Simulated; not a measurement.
# Au4I4, BLYP: a self-consistent calculation at fixed positions

Program: an electronic-structure code (development build), plane waves with its own PAW datasets. The cell is a crystal's, with a point defect. It was generated, and needn't be a real material.

## Input

Lengths are in Å, energies in eV and positions fractional. Keys for the starting density, mixing and convergence are left out.

```yaml
crystal:
  lattice:
    - [4.326134, -0.162153, 0.043829]
    - [-0.162153, 4.507401, -0.109034]
    - [0.138338, -0.344145, 13.837254]
  atoms:
    - { symbol: Au, position: [0.9868, 0.968884, 0.000236] }
    - { symbol: Au, position: [0.487297, 0.991016, 0.507833] }
    - { symbol: I, position: [0.511378, 0.490289, 0.003134] }
    - { symbol: Au, position: [0.957695, 0.538386, 0.516931] }
    - { symbol: Au, position: [0.324624, 0.272761, 0.151653] }
    - { symbol: I, position: [0.281758, 0.274343, 0.650362] }
    - { symbol: I, position: [0.714185, 0.766696, 0.338525] }
    - { symbol: I, position: [0.715162, 0.741677, 0.849854] }
kpoints:
  mp_grid: { grid: [4, 4, 2], shift: [0.0, 0.0, 0.0] }
magnetization:
  spin_polarized: false
scf:
  occupations: { method: methfessel_paxton, width: 0.0538 }
  lower_state_search: "off"
hamiltonian:
  pseudopotentials: { kind: paw }
  xc: blyp
total_charge: 2
basis:
  ecutwfc: 420
```

## Result

- Free energy: -82839.7928 eV per cell, -10354.9741 eV per atom (its zero depends on the PAW datasets)
- Energy extrapolated to zero smearing: -82839.7926 eV per cell
- Valence electrons: 142
- k-points at the start of the run: 20
- Spin: not polarised

Electrons near each atom are the smooth valence density's integral over a sphere (radii in Å: Au 1.40, I 1.40). The spheres may overlap, only waves up to 11 Å⁻¹ are summed, and the values aren't ionic charges.

| Atom | Electrons |
|---|---|
| Au 1 | 17.70 |
| Au 2 | 17.74 |
| I 3 | 15.14 |
| Au 4 | 17.56 |
| Au 5 | 17.69 |
| I 6 | 15.01 |
| I 7 | 14.88 |
| I 8 | 15.10 |

Long-wave Fourier components of the smooth valence density, as its integral over the cell times exp(-iG·r), in electrons:

| h k l | d, Å | Re | Im |
|---|---|---|---|
| 0 0 1 | 13.823 | 0.09 | 0.12 |
| 0 0 2 | 6.912 | 44.3 | -8.58 |
| 0 0 3 | 4.608 | -2.51 | 8.61 |
| 0 1 0 | 4.494 | -1.22 | 4.78 |
| 0 1 -1 | 4.336 | 1.82 | -0.46 |
| 1 0 0 | 4.317 | -13.2 | 4.07 |
| 0 1 1 | 4.215 | -1.46 | -4.58 |
| 1 0 1 | 4.141 | -0.37 | 4.38 |
| 1 0 -1 | 4.100 | 0.51 | -4.59 |
| 0 1 -2 | 3.853 | 48.9 | -0.89 |
| 1 0 2 | 3.691 | -36.9 | 5.53 |
| 0 1 2 | 3.688 | -41.3 | 11.0 |
| 1 0 -2 | 3.633 | 48.2 | 1.02 |
| 0 0 4 | 3.456 | 13.3 | -9.80 |

This state isn't known to be the ground state.
